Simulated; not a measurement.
# Hg2GeN4, PBE: a self-consistent calculation at fixed positions

Program: an electronic-structure code (development build), plane waves with its own PAW datasets. The cell is a known structure type with other elements put in, then strained and with its atoms displaced. It was generated, and needn't be a real material.

## Input

Lengths are in Å, energies in eV and positions fractional. Keys for the starting density, mixing and convergence are left out.

```yaml
crystal:
  lattice:
    - [-0.046476, 4.875289, 0.064636]
    - [4.734012, -0.046476, 0.105566]
    - [2.239125, 2.350335, -4.696717]
  atoms:
    - { symbol: Hg, position: [0.716223, 0.225219, 0.535806] }
    - { symbol: Hg, position: [0.504559, 0.48628, 0.997892] }
    - { symbol: Ge, position: [0.248273, 0.764707, 0.494787] }
    - { symbol: "N", position: [0.119498, 0.672216, 0.226154] }
    - { symbol: "N", position: [0.307464, 0.360993, 0.754055] }
    - { symbol: "N", position: [0.646596, 0.067867, 0.22487] }
    - { symbol: "N", position: [0.943121, 0.895811, 0.743879] }
kpoints:
  mp_grid: { grid: [4, 4, 4], shift: [0.5, 0.0, 0.5] }
magnetization:
  spin_polarized: false
scf:
  occupations: { method: fermi_dirac }
  lower_state_search: "off"
hamiltonian:
  pseudopotentials: { kind: paw }
  xc: pbe
basis:
  ecutwfc: 420
```

## Result

- Free energy: -33446.3302 eV per cell, -4778.0472 eV per atom (its zero depends on the PAW datasets)
- Energy extrapolated to zero smearing: -33446.2360 eV per cell
- Valence electrons: 74
- k-points at the start of the run: 32
- Spin: not polarised

Electrons near each atom are the smooth valence density's integral over a sphere (radii in Å: Hg 1.40, Ge 1.40, N 1.02). The spheres may overlap, only waves up to 11 Å⁻¹ are summed, and the values aren't ionic charges.

| Atom | Electrons |
|---|---|
| Hg 1 | 18.65 |
| Hg 2 | 18.61 |
| Ge 3 | 13.39 |
| N 4 | 4.47 |
| N 5 | 4.56 |
| N 6 | 4.51 |
| N 7 | 4.58 |

Long-wave Fourier components of the smooth valence density, as its integral over the cell times exp(-iG·r), in electrons:

| h k l | d, Å | Re | Im |
|---|---|---|---|
| 0 0 1 | 4.777 | -9.86 | 3.55 |
| 1 0 0 | 4.390 | -15.8 | 2.54 |
| 0 1 0 | 4.316 | -9.53 | -4.25 |
| 1 0 1 | 4.294 | -13.4 | -2.25 |
| 0 1 1 | 4.166 | -12.1 | 1.65 |
| 1 -1 0 | 3.429 | -9.88 | -2.71 |
| 1 1 1 | 3.360 | -9.37 | 0.57 |
| 1 1 0 | 2.816 | 32.2 | 15.7 |
| 1 -1 1 | 2.803 | 31.8 | 9.83 |
| 1 -1 -1 | 2.768 | 30.6 | -8.93 |
| 1 0 -1 | 2.700 | -8.45 | -2.23 |
| 0 1 -1 | 2.698 | -18.4 | 1.65 |
| 1 1 2 | 2.685 | 33.0 | -11.0 |
| 1 0 2 | 2.633 | -9.43 | 2.96 |

This state isn't known to be the ground state.
